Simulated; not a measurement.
# PuO2, PBEsol +U: a self-consistent calculation at fixed positions

Program: an electronic-structure code (development build), plane waves with its own PAW datasets. The cell is a known structure type with other elements put in, at an estimated volume. It was generated, and needn't be a real material.

## Input

Lengths are in Å, energies in eV and positions fractional. Keys for the starting density, mixing and convergence are left out.

```yaml
crystal:
  lattice:
    - [0.0, 2.7046117, 2.7046117]
    - [2.7046117, 0.0, 2.7046117]
    - [2.7046117, 2.7046117, 0.0]
  symmetry: { detect: false, time_reversal: true }
  atoms:
    - { symbol: Pu, position: [0.0, 0.0, 0.0], spin: 5.0 }
    - { symbol: O, position: [0.25, 0.25, 0.25] }
    - { symbol: O, position: [0.75, 0.75, 0.75] }
kpoints:
  mp_grid: { grid: [6, 6, 6], shift: [0.0, 0.0, 0.0] }
magnetization:
  spin_polarized: true
scf:
  occupations: { method: fermi_dirac }
hamiltonian:
  pseudopotentials: { kind: paw }
  xc: pbesol
  hubbard:
    sites: [{ species: Pu, l: f, u_eff: 3.13 }]
    projectors: all-electron-ortho-atomic
basis:
  ecutwfc: 420
```

## Result

- Free energy: -16003.9009 eV per cell, -5334.6336 eV per atom (its zero depends on the PAW datasets)
- Energy extrapolated to zero smearing: -16003.8979 eV per cell
- Valence electrons: 28
- k-points at the start of the run: 112
- Spin: collinear
- Total spin moment of the cell: about 4.0 μB

Electrons near each atom are the smooth valence density's integral over a sphere (radii in Å: Pu 1.40, O 0.95). The spheres may overlap, only waves up to 11 Å⁻¹ are summed, and the values aren't ionic charges. The spin moments are the program's own, from other spheres that don't overlap.

| Atom | Electrons | Spin moment, μB |
|---|---|---|
| Pu 1 | 13.22 | 3.70 |
| O 2 | 5.71 | -0.07 |
| O 3 | 5.71 | -0.07 |

Eigenvalues of the Hubbard occupation matrices (spin up; spin down):

- Pu 1 5f: 0.12 0.12 0.23 0.99 0.99 0.99 0.99; 0.04 0.04 0.04 0.04 0.05 0.05 0.14

Long-wave Fourier components of the smooth valence density, as the integral over the cell of the density times exp(-iG·r), in electrons:

| h k l | d, Å | Re | Im |
|---|---|---|---|
| 0 0 1 | 3.123 | 7.76 | 0.00 |
| 0 1 0 | 3.123 | 7.76 | 0.00 |
| 1 0 0 | 3.123 | 7.76 | 0.00 |
| 1 1 1 | 3.123 | 7.76 | 0.00 |
| 0 1 1 | 2.705 | -2.09 | 0.00 |
| 1 0 1 | 2.705 | -2.09 | 0.00 |
| 1 1 0 | 2.705 | -2.09 | 0.00 |
| 0 1 -1 | 1.912 | 8.66 | 0.00 |
| 1 0 -1 | 1.912 | 8.66 | 0.00 |
| 1 1 2 | 1.912 | 8.70 | 0.00 |
| 1 2 1 | 1.912 | 8.66 | 0.00 |
| 1 -1 0 | 1.912 | 8.70 | 0.00 |
| 2 1 1 | 1.912 | 8.66 | 0.00 |
| 0 1 2 | 1.631 | 1.66 | 0.00 |

This state isn't known to be the ground state. An open f shell has many self-consistent states, and a run often ends in a higher one.
